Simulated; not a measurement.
# Li2S2Rb2, r2SCAN: a self-consistent calculation at fixed positions

Program: an electronic-structure code (development build), plane waves with its own PAW datasets. The cell is strained, with displaced atoms. It was generated, and needn't be a real material.

## Input

Lengths are in Å, energies in eV and positions fractional. Keys for the starting density, mixing and convergence are left out.

```yaml
crystal:
  lattice:
    - [4.322064, 0.098614, -0.0011]
    - [0.098614, 4.364547, 0.121988]
    - [-0.001804, 0.20005, 7.113051]
  atoms:
    - { symbol: Li, position: [0.001785, 0.019874, 0.986907] }
    - { symbol: Li, position: [0.521531, 0.507599, 0.001419] }
    - { symbol: S, position: [0.013118, 0.482605, 0.180492] }
    - { symbol: S, position: [0.483173, 0.003195, 0.81385] }
    - { symbol: Rb, position: [0.988677, 0.492134, 0.651491] }
    - { symbol: Rb, position: [0.467374, 0.970227, 0.353152] }
kpoints:
  mp_grid: { grid: [4, 4, 3], shift: [0.5, 0.5, 0.0] }
magnetization:
  spin_polarized: false
scf:
  occupations: { method: fermi_dirac }
  lower_state_search: "off"
hamiltonian:
  pseudopotentials: { kind: paw }
  xc: r2scan
basis:
  ecutwfc: 500
```

## Result

- Free energy: -8786.0390 eV per cell, -1464.3398 eV per atom (its zero depends on the PAW datasets)
- Energy extrapolated to zero smearing: -8786.0390 eV per cell
- Valence electrons: 36
- k-points at the start of the run: 24
- Spin: not polarised

Electrons near each atom are the smooth valence density's integral over a sphere (radii in Å: Li 1.40, S 1.32, Rb 1.40). The spheres may overlap, only waves up to 11 Å⁻¹ are summed, and the values aren't ionic charges.

| Atom | Electrons |
|---|---|
| Li 1 | 2.81 |
| Li 2 | 2.80 |
| S 3 | 5.37 |
| S 4 | 5.38 |
| Rb 5 | 7.51 |
| Rb 6 | 7.50 |

Long-wave Fourier components of the smooth valence density, as the integral over the cell of the density times exp(-iG·r), in electrons:

| h k l | d, Å | Re | Im |
|---|---|---|---|
| 0 0 1 | 7.105 | 0.75 | 0.39 |
| 0 1 0 | 4.356 | -0.08 | 0.09 |
| 1 0 0 | 4.319 | 0.13 | -1.32 |
| 0 1 1 | 3.810 | 0.51 | -2.19 |
| 1 0 -1 | 3.694 | 1.26 | -1.36 |
| 1 0 1 | 3.687 | -0.85 | 2.15 |
| 0 1 -1 | 3.624 | -0.89 | 0.63 |
| 0 0 2 | 3.552 | -3.80 | 0.21 |
| 1 1 0 | 3.139 | -10.7 | -3.16 |
| 1 -1 0 | 2.999 | -10.0 | 0.06 |
| 1 1 1 | 2.913 | 5.46 | 0.33 |
| 0 1 2 | 2.832 | -0.96 | 11.1 |
| 1 1 -1 | 2.831 | 6.70 | 0.67 |
| 1 -1 -1 | 2.804 | 5.55 | 0.20 |

This state isn't known to be the ground state.
